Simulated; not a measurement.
# Mn2Au2Sb2, a composed functional: a self-consistent calculation at fixed positions

Program: an electronic-structure code (development build), plane waves with its own PAW datasets. The cell is strained, with displaced atoms. It was generated, and needn't be a real material.

## Input

Lengths are in Å, energies in eV and positions fractional. Keys for the starting density, mixing and convergence are left out.

```yaml
crystal:
  lattice:
    - [-3.23733, 0.018438, 3.14725]
    - [3.205793, 0.016633, 3.115712]
    - [-0.001804, 6.357489, 0.035071]
  atoms:
    - { symbol: Mn, position: [0.968666, 0.99142, 0.500272] }
    - { symbol: Mn, position: [0.499325, 0.510044, 0.000738] }
    - { symbol: Au, position: [0.997842, 0.500125, 0.227156] }
    - { symbol: Au, position: [0.526364, 0.022138, 0.734447] }
    - { symbol: Sb, position: [0.980585, 0.018909, 0.998379] }
    - { symbol: Sb, position: [0.501514, 0.461948, 0.486974] }
kpoints:
  mp_grid: { grid: [4, 4, 3], shift: [0.0, 0.0, 0.5] }
magnetization:
  spin_polarized: false
scf:
  occupations: { method: gaussian, width: 0.0612 }
  lower_state_search: "off"
hamiltonian:
  pseudopotentials: { kind: paw }
  xc: { exchange: { b88: 0.73, rpw86: 0.27 }, correlation: pbe }
basis:
  ecutwfc: 420
```

## Result

- Free energy: -47243.2515 eV per cell, -7873.8753 eV per atom (its zero depends on the PAW datasets)
- Energy extrapolated to zero smearing: -47243.2307 eV per cell
- Valence electrons: 98
- k-points at the start of the run: 26
- Spin: not polarised

Electrons near each atom are the smooth valence density's integral over a sphere (radii in Å: Mn 1.40, Au 1.40, Sb 1.40). The spheres may overlap, only waves up to 11 Å⁻¹ are summed, and the values aren't ionic charges.

| Atom | Electrons |
|---|---|
| Mn 1 | 14.19 |
| Mn 2 | 14.17 |
| Au 3 | 18.06 |
| Au 4 | 18.08 |
| Sb 5 | 13.15 |
| Sb 6 | 13.14 |

Long-wave Fourier components of the smooth valence density, as its integral over the cell times exp(-iG·r), in electrons:

| h k l | d, Å | Re | Im |
|---|---|---|---|
| 0 0 1 | 6.357 | 0.81 | -0.88 |
| 1 0 0 | 4.513 | -0.13 | 6.63 |
| 0 1 0 | 4.468 | 0.10 | -4.68 |
| 1 0 1 | 3.695 | -1.33 | -27.2 |
| 0 1 1 | 3.669 | -4.58 | 29.3 |
| 1 0 -1 | 3.666 | 2.74 | 24.4 |
| 0 1 -1 | 3.643 | -7.98 | -26.2 |
| 1 -1 0 | 3.221 | 14.9 | 2.38 |
| 0 0 2 | 3.179 | 16.1 | -4.34 |
| 1 1 0 | 3.131 | 15.3 | 7.64 |
| 1 -1 1 | 2.874 | -1.02 | 2.56 |
| 1 -1 -1 | 2.873 | 0.26 | 3.93 |
| 1 1 1 | 2.821 | -3.32 | -5.47 |
| 1 1 -1 | 2.797 | 3.28 | -5.10 |

This state isn't known to be the ground state.
